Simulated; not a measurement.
# YbTe, RPBE: a self-consistent calculation at fixed positions

Program: an electronic-structure code (development build), plane waves with its own PAW datasets. The cell is a known structure type with other elements put in, at an estimated volume. It was generated, and needn't be a real material.

## Input

Lengths are in Å, energies in eV and positions fractional. Keys for the starting density, mixing and convergence are left out.

```yaml
crystal:
  lattice:
    - [0.0, 3.076847, 3.076847]
    - [3.076847, 0.0, 3.076847]
    - [3.076847, 3.076847, 0.0]
  atoms:
    - { symbol: Yb, position: [0.5, 0.5, 0.5] }
    - { symbol: Te, position: [0.0, 0.0, 0.0] }
kpoints:
  mp_grid: { grid: [5, 5, 5], shift: [0.0, 0.0, 0.0] }
magnetization:
  spin_polarized: false
scf:
  occupations: { method: fermi_dirac }
  lower_state_search: "off"
hamiltonian:
  pseudopotentials: { kind: paw }
  xc: rpbe
basis:
  ecutwfc: 420
```

## Result

- Free energy: -20798.9531 eV per cell, -10399.4765 eV per atom (its zero depends on the PAW datasets)
- Energy extrapolated to zero smearing: -20798.9244 eV per cell
- Valence electrons: 40
- k-points at the start of the run: 10
- Spin: not polarised

Electrons near each atom are the smooth valence density's integral over a sphere (radii in Å: Yb 1.40, Te 1.40). The spheres may overlap, only waves up to 11 Å⁻¹ are summed, and the values aren't ionic charges.

| Atom | Electrons |
|---|---|
| Yb 1 | 22.08 |
| Te 2 | 14.31 |

Long-wave Fourier components of the smooth valence density, as its integral over the cell times exp(-iG·r), in electrons:

| h k l | d, Å | Re | Im |
|---|---|---|---|
| 0 0 1 | 3.553 | -7.19 | 0.00 |
| 0 1 0 | 3.553 | -7.19 | 0.00 |
| 1 0 0 | 3.553 | -7.19 | 0.00 |
| 1 1 1 | 3.553 | -7.19 | 0.00 |
| 0 1 1 | 3.077 | 26.3 | 0.00 |
| 1 0 1 | 3.077 | 26.3 | 0.00 |
| 1 1 0 | 3.077 | 26.3 | 0.00 |
| 1 2 1 | 2.176 | 19.7 | 0.00 |
| 2 1 1 | 2.176 | 19.7 | 0.00 |
| 0 1 -1 | 2.176 | 19.7 | 0.00 |
| 1 0 -1 | 2.176 | 19.7 | 0.00 |
| 1 1 2 | 2.176 | 19.7 | 0.00 |
| 1 -1 0 | 2.176 | 19.7 | 0.00 |
| 0 1 2 | 1.855 | -5.68 | 0.00 |

This state isn't known to be the ground state.
